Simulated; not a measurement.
# NdPd3, PBE: a self-consistent calculation at fixed positions

Program: an electronic-structure code (development build), plane waves with its own PAW datasets. The cell matches entry 1539751 of the Crystallography Open Database, at 0.977 times its volume per atom.

## Input

Lengths are in Å, energies in eV and positions fractional. Keys for the starting density, mixing and convergence are left out.

```yaml
crystal:
  lattice:
    - [4.09358879, 0.0, 0.0]
    - [0.0, 4.09358879, 0.0]
    - [0.0, 0.0, 4.09358879]
  atoms:
    - { symbol: Nd, position: [0.0, 0.0, 0.0], spin: 3.0 }
    - { symbol: Pd, position: [0.0, 0.5, 0.5], spin: 1.0 }
    - { symbol: Pd, position: [0.5, 0.0, 0.5], spin: 1.0 }
    - { symbol: Pd, position: [0.5, 0.5, 0.0], spin: 1.0 }
kpoints:
  mp_grid: { grid: [5, 5, 5], shift: [0.5, 0.5, 0.5] }
magnetization:
  spin_polarized: true
scf:
  occupations: { method: fermi_dirac }
hamiltonian:
  pseudopotentials: { kind: paw }
  xc: pbe
basis:
  ecutwfc: 420
```

## Result

- Free energy: -28252.4022 eV per cell, -7063.1005 eV per atom (its zero depends on the PAW datasets)
- Energy extrapolated to zero smearing: -28252.3527 eV per cell
- Valence electrons: 68
- k-points at the start of the run: 63 (the crystal's symmetry wasn't imposed)
- Spin: collinear
- Total spin moment of the cell: about 3.0 μB

Electrons near each atom are the smooth valence density's integral over a sphere (radii in Å: Nd 1.40, Pd 1.40). The spheres may overlap, only waves up to 11 Å⁻¹ are summed, and the values aren't ionic charges. The spin moments are the program's own, from other spheres that don't overlap.

| Atom | Electrons | Spin moment, μB |
|---|---|---|
| Nd 1 | 11.78 | 2.97 |
| Pd 2 | 17.37 | -0.03 |
| Pd 3 | 17.37 | -0.03 |
| Pd 4 | 17.37 | -0.03 |

Long-wave Fourier components of the smooth valence density, as its integral over the cell times exp(-iG·r), in electrons:

| h k l | d, Å | Re | Im |
|---|---|---|---|
| 0 0 1 | 4.094 | -5.14 | 0.00 |
| 0 1 0 | 4.094 | -5.14 | 0.00 |
| 1 0 0 | 4.094 | -5.14 | 0.00 |
| 0 1 1 | 2.895 | -5.06 | 0.00 |
| 0 1 -1 | 2.895 | -5.06 | 0.00 |
| 1 0 1 | 2.895 | -5.06 | 0.00 |
| 1 0 -1 | 2.895 | -5.06 | 0.00 |
| 1 1 0 | 2.895 | -5.06 | 0.00 |
| 1 -1 0 | 2.895 | -5.06 | 0.00 |
| 1 1 1 | 2.363 | 32.2 | 0.00 |
| 1 1 -1 | 2.363 | 32.2 | 0.00 |
| 1 -1 1 | 2.363 | 32.2 | 0.00 |
| 1 -1 -1 | 2.363 | 32.2 | 0.00 |
| 0 0 2 | 2.047 | 26.3 | 0.00 |

This state isn't known to be the ground state. An open f shell has many self-consistent states, and a run often ends in a higher one.
